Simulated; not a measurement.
# Ir2BaB2, LDA: a self-consistent calculation at fixed positions

Program: an electronic-structure code (development build), plane waves with its own PAW datasets. The cell is a known structure type with other elements put in, at an estimated volume. It was generated, and needn't be a real material.

## Input

Lengths are in Å, energies in eV and positions fractional. Keys for the starting density, mixing and convergence are left out.

```yaml
crystal:
  lattice:
    - [0.0, 3.984342, 0.0]
    - [3.984342, 0.0, 0.0]
    - [1.992171, 1.992171, -5.724629]
  atoms:
    - { symbol: Ir, position: [0.75, 0.25, 0.5] }
    - { symbol: Ir, position: [0.25, 0.75, 0.5] }
    - { symbol: Ba, position: [0.0, 0.0, 0.0] }
    - { symbol: B, position: [0.319, 0.319, 0.362] }
    - { symbol: B, position: [0.681, 0.681, 0.638] }
kpoints:
  mp_grid: { grid: [5, 5, 3], shift: [0.0, 0.0, 0.0] }
magnetization:
  spin_polarized: false
scf:
  occupations: { method: fermi_dirac }
  lower_state_search: "off"
hamiltonian:
  pseudopotentials: { kind: paw }
  xc: lda
basis:
  ecutwfc: 420
```

## Result

- Free energy: -29408.2383 eV per cell, -5881.6477 eV per atom (its zero depends on the PAW datasets)
- Energy extrapolated to zero smearing: -29408.2228 eV per cell
- Valence electrons: 50
- k-points at the start of the run: 24
- Spin: not polarised

Electrons near each atom are the smooth valence density's integral over a sphere (radii in Å: Ir 1.40, Ba 1.40, B 1.15). The spheres may overlap, only waves up to 11 Å⁻¹ are summed, and the values aren't ionic charges.

| Atom | Electrons |
|---|---|
| Ir 1 | 16.32 |
| Ir 2 | 16.32 |
| Ba 3 | 7.38 |
| B 4 | 3.04 |
| B 5 | 3.04 |

Long-wave Fourier components of the smooth valence density, as its integral over the cell times exp(-iG·r), in electrons:

| h k l | d, Å | Re | Im |
|---|---|---|---|
| 0 0 1 | 5.725 | -25.1 | 0.00 |
| 0 1 0 | 3.763 | 3.33 | 0.00 |
| 0 1 1 | 3.763 | 3.33 | 0.00 |
| 1 0 0 | 3.763 | 3.33 | 0.00 |
| 1 0 1 | 3.763 | 3.33 | 0.00 |
| 0 0 2 | 2.862 | 21.3 | 0.00 |
| 1 1 1 | 2.817 | -13.2 | 0.00 |
| 1 -1 0 | 2.817 | -13.2 | 0.00 |
| 0 1 2 | 2.756 | 5.08 | 0.00 |
| 0 1 -1 | 2.756 | 5.08 | 0.00 |
| 1 0 2 | 2.756 | 5.08 | 0.00 |
| 1 0 -1 | 2.756 | 5.08 | 0.00 |
| 1 1 0 | 2.528 | 17.5 | 0.00 |
| 1 1 2 | 2.528 | 17.5 | 0.00 |

This state isn't known to be the ground state.
